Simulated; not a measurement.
# Zn6Sc2, r2SCAN: a self-consistent calculation at fixed positions

Program: an electronic-structure code (development build), plane waves with its own PAW datasets. The cell is a known structure type with other elements put in, at an estimated volume. It was generated, and needn't be a real material.

## Input

Lengths are in Å, energies in eV and positions fractional. Keys for the starting density, mixing and convergence are left out.

```yaml
crystal:
  lattice:
    - [5.447646, 0.0, 0.0]
    - [-2.723823, 4.717803, 0.0]
    - [0.0, 0.0, 4.073118]
  atoms:
    - { symbol: Zn, position: [0.833, 0.666, 0.25] }
    - { symbol: Zn, position: [0.167, 0.833, 0.75] }
    - { symbol: Zn, position: [0.334, 0.167, 0.25] }
    - { symbol: Zn, position: [0.167, 0.334, 0.75] }
    - { symbol: Zn, position: [0.833, 0.167, 0.25] }
    - { symbol: Zn, position: [0.666, 0.833, 0.75] }
    - { symbol: Sc, position: [0.3333, 0.6667, 0.25] }
    - { symbol: Sc, position: [0.6666, 0.3333, 0.75] }
kpoints:
  mp_grid: { grid: [4, 4, 5], shift: [0.0, 0.0, 0.0] }
magnetization:
  spin_polarized: false
scf:
  occupations: { method: fermi_dirac }
  lower_state_search: "off"
hamiltonian:
  pseudopotentials: { kind: paw }
  xc: r2scan
basis:
  ecutwfc: 500
```

## Result

- Free energy: -24235.9325 eV per cell, -3029.4916 eV per atom (its zero depends on the PAW datasets)
- Energy extrapolated to zero smearing: -24235.8721 eV per cell
- Valence electrons: 94
- k-points at the start of the run: 21
- Spin: not polarised

Electrons near each atom are the smooth valence density's integral over a sphere (radii in Å: Zn 1.40, Sc 1.40). The spheres may overlap, only waves up to 11 Å⁻¹ are summed, and the values aren't ionic charges.

| Atom | Electrons |
|---|---|
| Zn 1 | 11.77 |
| Zn 2 | 11.77 |
| Zn 3 | 11.77 |
| Zn 4 | 11.77 |
| Zn 5 | 11.77 |
| Zn 6 | 11.77 |
| Sc 7 | 10.09 |
| Sc 8 | 10.09 |

Long-wave Fourier components of the smooth valence density, as its integral over the cell times exp(-iG·r), in electrons:

| h k l | d, Å | Re | Im |
|---|---|---|---|
| 0 1 0 | 4.718 | 1.47 | 0.00 |
| 1 0 0 | 4.718 | 1.46 | 0.00 |
| 1 -1 0 | 4.718 | 1.46 | 0.00 |
| 0 1 1 | 3.083 | -3.66 | 0.00 |
| 0 1 -1 | 3.083 | 3.66 | 0.00 |
| 1 0 1 | 3.083 | 3.67 | 0.00 |
| 1 0 -1 | 3.083 | -3.67 | 0.00 |
| 1 -1 1 | 3.083 | -3.67 | 0.00 |
| 1 -1 -1 | 3.083 | 3.67 | 0.00 |
| 1 1 0 | 2.724 | -4.46 | 0.00 |
| 1 -2 0 | 2.724 | -4.46 | 0.00 |
| 2 -1 0 | 2.724 | -4.46 | 0.01 |
| 0 2 0 | 2.359 | -26.6 | 0.00 |
| 2 0 0 | 2.359 | -26.6 | 0.00 |

This state isn't known to be the ground state.
